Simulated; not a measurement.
# TiS, PBE +U: a self-consistent calculation at fixed positions

Program: an electronic-structure code (development build), plane waves with its own PAW datasets. The cell is a known structure type with other elements put in, at an estimated volume. It was generated, and needn't be a real material.

## Input

Lengths are in Å, energies in eV and positions fractional. Keys for the starting density, mixing and convergence are left out.

```yaml
crystal:
  lattice:
    - [0.0, 2.70106907, 2.70106907]
    - [2.70106907, 0.0, 2.70106907]
    - [2.70106907, 2.70106907, 0.0]
  atoms:
    - { symbol: Ti, position: [0.0, 0.0, 0.0], spin: 2.0 }
    - { symbol: S, position: [0.5, 0.5, 0.5] }
kpoints:
  mp_grid: { grid: [6, 6, 6], shift: [0.0, 0.0, 0.0] }
magnetization:
  spin_polarized: true
scf:
  occupations: { method: fermi_dirac }
hamiltonian:
  pseudopotentials: { kind: paw }
  xc: pbe
  hubbard:
    projectors: all-electron-ortho-atomic
    sites: [{ species: Ti, l: d, u_eff: 6.43 }]
basis:
  ecutwfc: 420
```

## Result

- Free energy: -3401.1115 eV per cell, -1700.5558 eV per atom (its zero depends on the PAW datasets)
- Energy extrapolated to zero smearing: -3401.1115 eV per cell
- Valence electrons: 18
- k-points at the start of the run: 112 (the crystal's symmetry wasn't imposed)
- Spin: collinear
- Total spin moment of the cell: about 2.0 μB

Electrons near each atom are the smooth valence density's integral over a sphere (radii in Å: Ti 1.40, S 1.32). The spheres may overlap, only waves up to 11 Å⁻¹ are summed, and the values aren't ionic charges. The spin moments are the program's own, from other spheres that don't overlap.

| Atom | Electrons | Spin moment, μB |
|---|---|---|
| Ti 1 | 10.55 | 1.65 |
| S 2 | 5.50 | -0.01 |

Eigenvalues of the Hubbard occupation matrices (spin up; spin down):

- Ti 1 3d: 0.03 0.11 0.11 0.99 0.99; 0.02 0.02 0.03 0.10 0.10

Long-wave Fourier components of the smooth valence density, as the integral over the cell of the density times exp(-iG·r), in electrons:

| h k l | d, Å | Re | Im |
|---|---|---|---|
| 0 0 1 | 3.119 | 4.60 | 0.00 |
| 0 1 0 | 3.119 | 4.65 | 0.00 |
| 1 0 0 | 3.119 | 4.60 | 0.00 |
| 1 1 1 | 3.119 | 4.60 | 0.00 |
| 0 1 1 | 2.701 | 8.88 | 0.00 |
| 1 0 1 | 2.701 | 8.88 | 0.00 |
| 1 1 0 | 2.701 | 8.88 | 0.00 |
| 0 1 -1 | 1.910 | 5.37 | 0.00 |
| 1 0 -1 | 1.910 | 5.17 | 0.00 |
| 1 1 2 | 1.910 | 5.17 | 0.00 |
| 1 -1 0 | 1.910 | 5.37 | 0.00 |
| 1 2 1 | 1.910 | 5.37 | 0.00 |
| 2 1 1 | 1.910 | 5.17 | 0.00 |
| 0 1 2 | 1.629 | 3.37 | 0.00 |

This state isn't known to be the ground state.
